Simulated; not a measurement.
# P2Cd2Ba, PBE: a self-consistent calculation at fixed positions

Program: an electronic-structure code (development build), plane waves with its own PAW datasets. The cell is a known structure type with other elements put in, then strained and with its atoms displaced. It was generated, and needn't be a real material.

## Input

Lengths are in Å, energies in eV and positions fractional. Keys for the starting density, mixing and convergence are left out.

```yaml
crystal:
  lattice:
    - [-0.052854, 4.754897, 0.202924]
    - [4.465733, -0.052854, -0.064075]
    - [2.284786, 2.102897, -5.571946]
  atoms:
    - { symbol: P, position: [0.472801, 0.359922, 0.235518] }
    - { symbol: P, position: [0.635304, 0.561874, 0.77662] }
    - { symbol: Cd, position: [0.731277, 0.267558, 0.512757] }
    - { symbol: Cd, position: [0.217097, 0.734383, 0.520659] }
    - { symbol: Ba, position: [0.066895, 0.988168, 0.981837] }
kpoints:
  mp_grid: { grid: [4, 5, 3], shift: [0.5, 0.0, 0.5] }
magnetization:
  spin_polarized: false
scf:
  occupations: { method: fermi_dirac }
  lower_state_search: "off"
hamiltonian:
  pseudopotentials: { kind: paw }
  xc: pbe
basis:
  ecutwfc: 420
```

## Result

- Free energy: -23971.1932 eV per cell, -4794.2386 eV per atom (its zero depends on the PAW datasets)
- Energy extrapolated to zero smearing: -23971.1731 eV per cell
- Valence electrons: 60
- k-points at the start of the run: 30
- Spin: not polarised

Electrons near each atom are the smooth valence density's integral over a sphere (radii in Å: P 1.39, Cd 1.40, Ba 1.40). The spheres may overlap, only waves up to 11 Å⁻¹ are summed, and the values aren't ionic charges.

| Atom | Electrons |
|---|---|
| P 1 | 4.45 |
| P 2 | 4.45 |
| Cd 3 | 18.93 |
| Cd 4 | 18.76 |
| Ba 5 | 7.38 |

Long-wave Fourier components of the smooth valence density, as its integral over the cell times exp(-iG·r), in electrons:

| h k l | d, Å | Re | Im |
|---|---|---|---|
| 0 0 1 | 5.624 | -27.0 | 4.43 |
| 1 0 0 | 4.510 | 1.46 | -0.30 |
| 1 0 1 | 4.240 | 1.21 | -0.30 |
| 0 1 1 | 4.188 | 3.81 | -0.12 |
| 0 1 0 | 4.111 | -2.61 | -0.75 |
| 1 -1 0 | 3.285 | -21.0 | -9.00 |
| 1 1 1 | 3.216 | -20.2 | -2.82 |
| 1 0 -1 | 3.072 | 2.58 | -2.73 |
| 1 -1 -1 | 2.940 | 28.9 | 4.85 |
| 0 1 2 | 2.910 | 3.77 | 1.63 |
| 1 1 0 | 2.840 | 29.4 | 2.84 |
| 0 1 -1 | 2.834 | 7.80 | 0.62 |
| 1 0 2 | 2.825 | 4.87 | -1.48 |
| 0 0 2 | 2.812 | 25.0 | -4.44 |

This state isn't known to be the ground state.
